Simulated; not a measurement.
# I4Nd4S4, r2SCAN: a self-consistent calculation at fixed positions

Program: an electronic-structure code (development build), plane waves with its own PAW datasets. The cell is a known structure type with other elements put in, at an estimated volume. It was generated, and needn't be a real material.

## Input

Lengths are in Å, energies in eV and positions fractional. Keys for the starting density, mixing and convergence are left out.

```yaml
crystal:
  lattice:
    - [7.311433, 0.0, 0.0]
    - [-1.173938, 7.184547, 0.0]
    - [0.0, 0.0, 7.427321]
  atoms:
    - { symbol: I, position: [0.0847, 0.2872, 0.116] }
    - { symbol: I, position: [0.9153, 0.2128, 0.616] }
    - { symbol: I, position: [0.9153, 0.7128, 0.884] }
    - { symbol: I, position: [0.0847, 0.7872, 0.384] }
    - { symbol: Nd, position: [0.3177, 0.2106, 0.4647] }
    - { symbol: Nd, position: [0.6823, 0.2894, 0.9647] }
    - { symbol: Nd, position: [0.6823, 0.7894, 0.5353] }
    - { symbol: Nd, position: [0.3177, 0.7106, 0.0353] }
    - { symbol: S, position: [0.5543, 0.0083, 0.2396] }
    - { symbol: S, position: [0.4457, 0.4917, 0.7396] }
    - { symbol: S, position: [0.4457, 0.9917, 0.7604] }
    - { symbol: S, position: [0.5543, 0.5083, 0.2604] }
kpoints:
  mp_grid: { grid: [3, 3, 3], shift: [0.5, 0.0, 0.5] }
magnetization:
  spin_polarized: false
scf:
  occupations: { method: fermi_dirac }
  lower_state_search: standard
hamiltonian:
  pseudopotentials: { kind: paw }
  xc: r2scan
basis:
  ecutwfc: 500
```

## Result

- Free energy: -63128.3962 eV per cell, -5260.6997 eV per atom (its zero depends on the PAW datasets)
- Energy extrapolated to zero smearing: -63127.6185 eV per cell
- Valence electrons: 148
- k-points at the start of the run: 10
- Spin: not polarised

Electrons near each atom are the smooth valence density's integral over a sphere (radii in Å: I 1.40, Nd 1.40, S 1.32). The spheres may overlap, only waves up to 11 Å⁻¹ are summed, and the values aren't ionic charges.

| Atom | Electrons |
|---|---|
| I 1 | 15.17 |
| I 2 | 15.17 |
| I 3 | 15.17 |
| I 4 | 15.17 |
| Nd 5 | 11.35 |
| Nd 6 | 11.35 |
| Nd 7 | 11.35 |
| Nd 8 | 11.35 |
| S 9 | 5.31 |
| S 10 | 5.31 |
| S 11 | 5.31 |
| S 12 | 5.31 |

Long-wave Fourier components of the smooth valence density, as its integral over the cell times exp(-iG·r), in electrons:

| h k l | d, Å | Re | Im |
|---|---|---|---|
| 1 0 0 | 7.216 | 13.4 | 0.00 |
| 1 0 1 | 5.176 | -20.8 | 0.00 |
| 1 0 -1 | 5.176 | 20.8 | 0.00 |
| 0 1 1 | 5.164 | -18.2 | 0.00 |
| 0 1 -1 | 5.164 | -18.2 | 0.00 |
| 1 -1 1 | 4.451 | -18.0 | 0.00 |
| 1 -1 -1 | 4.451 | -18.0 | 0.00 |
| 1 1 1 | 3.986 | 6.42 | 0.00 |
| 1 1 -1 | 3.986 | 6.42 | 0.00 |
| 0 0 2 | 3.714 | 20.1 | 0.00 |
| 2 0 0 | 3.608 | 12.7 | 0.00 |
| 0 2 0 | 3.592 | -55.4 | 0.00 |
| 1 -2 0 | 3.445 | -34.0 | 0.00 |
| 1 0 2 | 3.302 | 5.12 | 0.00 |

This state isn't known to be the ground state.
